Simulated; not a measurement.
# KH, r2SCAN: a self-consistent calculation at fixed positions

Program: an electronic-structure code (development build), plane waves with its own PAW datasets. The cell is strained, with displaced atoms. It was generated, and needn't be a real material.

## Input

Lengths are in Å, energies in eV and positions fractional. Keys for the starting density, mixing and convergence are left out.

```yaml
crystal:
  lattice:
    - [-0.054005, 2.986583, 2.973584]
    - [2.803389, 0.032678, 2.886901]
    - [2.801633, 2.898145, 0.034434]
  atoms:
    - { symbol: K, position: [0.877809, 0.03549, 0.977304] }
    - { symbol: H, position: [0.381112, 0.632417, 0.50255] }
kpoints:
  mp_grid: { grid: [5, 6, 6], shift: [0.0, 0.5, 0.0] }
magnetization:
  spin_polarized: false
scf:
  occupations: { method: fermi_dirac }
  lower_state_search: "off"
hamiltonian:
  pseudopotentials: { kind: paw }
  xc: r2scan
basis:
  ecutwfc: 500
```

## Result

- Free energy: -1558.9153 eV per cell, -779.4576 eV per atom (its zero depends on the PAW datasets)
- Energy extrapolated to zero smearing: -1558.9153 eV per cell
- Valence electrons: 10
- k-points at the start of the run: 90
- Spin: not polarised

Electrons near each atom are the smooth valence density's integral over a sphere (radii in Å: K 1.40, H 0.66). The spheres may overlap, only waves up to 11 Å⁻¹ are summed, and the values aren't ionic charges.

| Atom | Electrons |
|---|---|
| K 1 | 7.83 |
| H 2 | 0.61 |

Long-wave Fourier components of the smooth valence density, as its integral over the cell times exp(-iG·r), in electrons:

| h k l | d, Å | Re | Im |
|---|---|---|---|
| 1 0 0 | 3.423 | 3.33 | 3.25 |
| 1 1 1 | 3.337 | 3.34 | 3.59 |
| 0 1 0 | 3.291 | 4.70 | -0.54 |
| 0 0 1 | 3.288 | 4.48 | 0.79 |
| 1 0 1 | 2.924 | 3.66 | 4.47 |
| 1 1 0 | 2.911 | 5.06 | 2.49 |
| 0 1 1 | 2.829 | 5.33 | -1.00 |
| 2 1 1 | 2.107 | 0.77 | 3.51 |
| 1 -1 0 | 2.052 | 1.69 | 3.05 |
| 1 0 -1 | 2.047 | 2.83 | 2.12 |
| 0 1 -1 | 2.022 | 3.11 | -1.40 |
| 1 1 2 | 2.014 | 2.46 | 2.14 |
| 1 2 1 | 2.011 | 2.93 | 0.96 |
| 2 0 1 | 1.790 | -0.28 | 1.97 |

This state isn't known to be the ground state.
